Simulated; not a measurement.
# O2Br3Li7, PBE: a self-consistent calculation at fixed positions

Program: an electronic-structure code (development build), plane waves with its own PAW datasets. The cell is strained, with displaced atoms. It was generated, and needn't be a real material.

## Input

Lengths are in Å, energies in eV and positions fractional. Keys for the starting density, mixing and convergence are left out.

```yaml
crystal:
  lattice:
    - [-0.04372, 4.19921, -0.043395]
    - [4.092749, -0.04372, -0.019671]
    - [2.07719, 2.193948, -10.966816]
  atoms:
    - { symbol: O, position: [0.084389, 0.095241, 0.816003] }
    - { symbol: O, position: [0.926798, 0.924627, 0.181048] }
    - { symbol: Br, position: [0.311754, 0.342204, 0.378227] }
    - { symbol: Br, position: [0.695007, 0.692835, 0.623025] }
    - { symbol: Li, position: [0.5823, 0.071424, 0.816108] }
    - { symbol: Li, position: [0.09861, 0.604014, 0.811659] }
    - { symbol: Li, position: [0.399205, 0.90009, 0.187955] }
    - { symbol: Li, position: [0.920253, 0.421962, 0.180257] }
    - { symbol: Li, position: [0.009076, 0.99834, 0.002201] }
    - { symbol: Br, position: [0.484575, 0.518247, 0.999853] }
    - { symbol: Li, position: [0.204781, 0.177535, 0.624789] }
    - { symbol: Li, position: [0.822066, 0.805088, 0.378846] }
kpoints:
  mp_grid: { grid: [5, 5, 2], shift: [0.5, 0.5, 0.5] }
magnetization:
  spin_polarized: false
scf:
  occupations: { method: cold, width: 0.0213 }
  lower_state_search: "off"
hamiltonian:
  pseudopotentials: { kind: paw }
  xc: pbe
basis:
  ecutwfc: 420
```

## Result

- Free energy: -10932.0172 eV per cell, -911.0014 eV per atom (its zero depends on the PAW datasets)
- Energy extrapolated to zero smearing: -10932.0172 eV per cell
- Valence electrons: 54
- k-points at the start of the run: 25
- Spin: not polarised

Electrons near each atom are the smooth valence density's integral over a sphere (radii in Å: O 0.95, Br 1.40, Li 1.40). The spheres may overlap, only waves up to 11 Å⁻¹ are summed, and the values aren't ionic charges.

| Atom | Electrons |
|---|---|
| O 1 | 5.62 |
| O 2 | 5.62 |
| Br 3 | 6.11 |
| Br 4 | 6.11 |
| Li 5 | 2.83 |
| Li 6 | 2.92 |
| Li 7 | 2.85 |
| Li 8 | 2.92 |
| Li 9 | 3.05 |
| Br 10 | 6.13 |
| Li 11 | 2.63 |
| Li 12 | 2.58 |

Long-wave Fourier components of the smooth valence density, as its integral over the cell times exp(-iG·r), in electrons:

| h k l | d, Å | Re | Im |
|---|---|---|---|
| 0 0 1 | 10.933 | 5.32 | 0.13 |
| 0 0 2 | 5.466 | -5.97 | -0.29 |
| 1 0 1 | 4.139 | 4.57 | -1.19 |
| 1 0 0 | 4.106 | 5.72 | -1.39 |
| 0 1 1 | 4.029 | 5.57 | 0.86 |
| 0 1 0 | 4.015 | 4.93 | 1.09 |
| 1 0 2 | 3.671 | -0.67 | -0.31 |
| 0 0 3 | 3.644 | -3.70 | -0.66 |
| 1 0 -1 | 3.605 | 0.92 | -0.18 |
| 0 1 2 | 3.583 | -0.89 | -0.51 |
| 0 1 -1 | 3.553 | 0.66 | -0.56 |
| 1 0 3 | 3.061 | -12.6 | -0.64 |
| 0 1 3 | 3.003 | -12.2 | 1.13 |
| 1 0 -2 | 2.997 | -11.7 | 0.70 |

This state isn't known to be the ground state.
